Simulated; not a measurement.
# Ni4H4Sn4Ce4, PBE: a self-consistent calculation at fixed positions

Program: an electronic-structure code (development build), plane waves with its own PAW datasets. The cell matches entry 1533267 of the Crystallography Open Database, at 1.010 times its volume per atom.

## Input

Lengths are in Å, energies in eV and positions fractional. Keys for the starting density, mixing and convergence are left out.

```yaml
crystal:
  lattice:
    - [7.261562, 0.0, 0.0]
    - [0.0, 8.473494, 0.0]
    - [0.0, 0.0, 4.412317]
  atoms:
    - { symbol: Ni, position: [0.7868, 0.8999, 0.233] }
    - { symbol: Ni, position: [0.2132, 0.1001, 0.733] }
    - { symbol: Ni, position: [0.7132, 0.3999, 0.733] }
    - { symbol: Ni, position: [0.2868, 0.6001, 0.233] }
    - { symbol: H, position: [0.4325, 0.0757, 0.768] }
    - { symbol: H, position: [0.5675, 0.9243, 0.268] }
    - { symbol: H, position: [0.0675, 0.5757, 0.268] }
    - { symbol: H, position: [0.9325, 0.4243, 0.768] }
    - { symbol: Sn, position: [0.6729, 0.5753, 0.259] }
    - { symbol: Sn, position: [0.3271, 0.4247, 0.759] }
    - { symbol: Sn, position: [0.8271, 0.0753, 0.759] }
    - { symbol: Sn, position: [0.1729, 0.9247, 0.259] }
    - { symbol: Ce, position: [0.01, 0.3063, 0.211] }
    - { symbol: Ce, position: [0.99, 0.6937, 0.711] }
    - { symbol: Ce, position: [0.49, 0.8063, 0.711] }
    - { symbol: Ce, position: [0.51, 0.1937, 0.211] }
kpoints:
  mp_grid: { grid: [3, 2, 4], shift: [0.0, 0.0, 0.0] }
magnetization:
  spin_polarized: false
scf:
  occupations: { method: fermi_dirac }
  lower_state_search: "off"
hamiltonian:
  pseudopotentials: { kind: paw }
  xc: pbe
basis:
  ecutwfc: 420
```

## Result

- Free energy: -73830.2521 eV per cell, -4614.3908 eV per atom (its zero depends on the PAW datasets)
- Energy extrapolated to zero smearing: -73829.8010 eV per cell
- Valence electrons: 180
- k-points at the start of the run: 12
- Spin: not polarised

Electrons near each atom are the smooth valence density's integral over a sphere (radii in Å: Ni 1.38, H 0.66, Sn 1.40, Ce 1.40). The spheres may overlap, only waves up to 11 Å⁻¹ are summed, and the values aren't ionic charges.

| Atom | Electrons |
|---|---|
| Ni 1 | 17.70 |
| Ni 2 | 17.70 |
| Ni 3 | 17.70 |
| Ni 4 | 17.70 |
| H 5 | 0.70 |
| H 6 | 0.70 |
| H 7 | 0.70 |
| H 8 | 0.70 |
| Sn 9 | 12.37 |
| Sn 10 | 12.37 |
| Sn 11 | 12.37 |
| Sn 12 | 12.37 |
| Ce 13 | 9.37 |
| Ce 14 | 9.37 |
| Ce 15 | 9.37 |
| Ce 16 | 9.37 |

Long-wave Fourier components of the smooth valence density, as its integral over the cell times exp(-iG·r), in electrons:

| h k l | d, Å | Re | Im |
|---|---|---|---|
| 1 1 0 | 5.514 | 16.5 | 0.00 |
| 1 -1 0 | 5.514 | 16.5 | 0.00 |
| 0 2 0 | 4.237 | 23.6 | 0.00 |
| 0 1 1 | 3.913 | 31.2 | -3.49 |
| 0 1 -1 | 3.913 | -31.2 | -3.49 |
| 1 2 0 | 3.659 | -27.7 | 0.00 |
| 1 -2 0 | 3.659 | 27.7 | 0.00 |
| 2 0 0 | 3.631 | -48.5 | 0.00 |
| 1 1 1 | 3.445 | 18.2 | 6.50 |
| 1 1 -1 | 3.445 | -18.2 | 6.50 |
| 1 -1 1 | 3.445 | 18.2 | 6.50 |
| 1 -1 -1 | 3.445 | -18.2 | 6.50 |
| 2 1 0 | 3.337 | -3.16 | 0.00 |
| 2 -1 0 | 3.337 | 3.16 | 0.00 |

This state isn't known to be the ground state.
